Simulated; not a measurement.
# Sb2Ca6, r2SCAN with spin-orbit coupling: a self-consistent calculation at fixed positions

Program: an electronic-structure code (development build), plane waves with its own PAW datasets. The cell is a known structure type with other elements put in, at an estimated volume. It was generated, and needn't be a real material.

## Input

Lengths are in Å, energies in eV and positions fractional. Keys for the starting density, mixing and convergence are left out.

```yaml
crystal:
  lattice:
    - [6.195644, 0.0, 0.0]
    - [0.0, 6.195644, 0.0]
    - [0.0, 0.0, 6.195644]
  atoms:
    - { symbol: Sb, position: [0.0, 0.0, 0.0] }
    - { symbol: Sb, position: [0.5, 0.5, 0.5] }
    - { symbol: Ca, position: [0.25, 0.0, 0.5] }
    - { symbol: Ca, position: [0.5, 0.75, 0.0] }
    - { symbol: Ca, position: [0.75, 0.0, 0.5] }
    - { symbol: Ca, position: [0.5, 0.25, 0.0] }
    - { symbol: Ca, position: [0.0, 0.5, 0.75] }
    - { symbol: Ca, position: [0.0, 0.5, 0.25] }
kpoints:
  mp_grid: { grid: [3, 3, 3], shift: [0.5, 0.5, 0.5] }
magnetization:
  noncollinear: true
  spin_orbit: true
scf:
  occupations: { method: fermi_dirac }
hamiltonian:
  pseudopotentials: { kind: paw_fr }
  xc: r2scan
basis:
  ecutwfc: 500
```

## Result

- Free energy: -23906.3439 eV per cell, -2988.2930 eV per atom (its zero depends on the PAW datasets)
- Energy extrapolated to zero smearing: -23906.1470 eV per cell
- Valence electrons: 90
- k-points at the start of the run: 4
- Spin: spinor wavefunctions, with every site's spin moment under 0.01 μB

Electrons near each atom are the smooth valence density's integral over a sphere (radii in Å: Sb 1.40, Ca 1.40). The spheres may overlap, only waves up to 11 Å⁻¹ are summed, and the values aren't ionic charges.

| Atom | Electrons |
|---|---|
| Sb 1 | 13.12 |
| Sb 2 | 13.12 |
| Ca 3 | 8.47 |
| Ca 4 | 8.47 |
| Ca 5 | 8.47 |
| Ca 6 | 8.47 |
| Ca 7 | 8.47 |
| Ca 8 | 8.47 |

Long-wave Fourier components of the smooth valence density, as its integral over the cell times exp(-iG·r), in electrons:

| h k l | d, Å | Re | Im |
|---|---|---|---|
| 0 1 1 | 4.381 | 8.50 | 0.00 |
| 0 1 -1 | 4.381 | 8.50 | 0.00 |
| 1 0 1 | 4.381 | 8.50 | 0.00 |
| 1 0 -1 | 4.381 | 8.50 | 0.00 |
| 1 1 0 | 4.381 | 8.50 | 0.00 |
| 1 -1 0 | 4.381 | 8.50 | 0.00 |
| 0 0 2 | 3.098 | 29.9 | 0.00 |
| 0 2 0 | 3.098 | 29.9 | 0.00 |
| 2 0 0 | 3.098 | 29.9 | 0.00 |
| 0 1 2 | 2.771 | 20.7 | 0.00 |
| 0 1 -2 | 2.771 | 20.7 | 0.00 |
| 0 2 1 | 2.771 | -20.7 | 0.00 |
| 0 2 -1 | 2.771 | -20.7 | 0.00 |
| 1 0 2 | 2.771 | -20.7 | 0.00 |

This state isn't known to be the ground state.
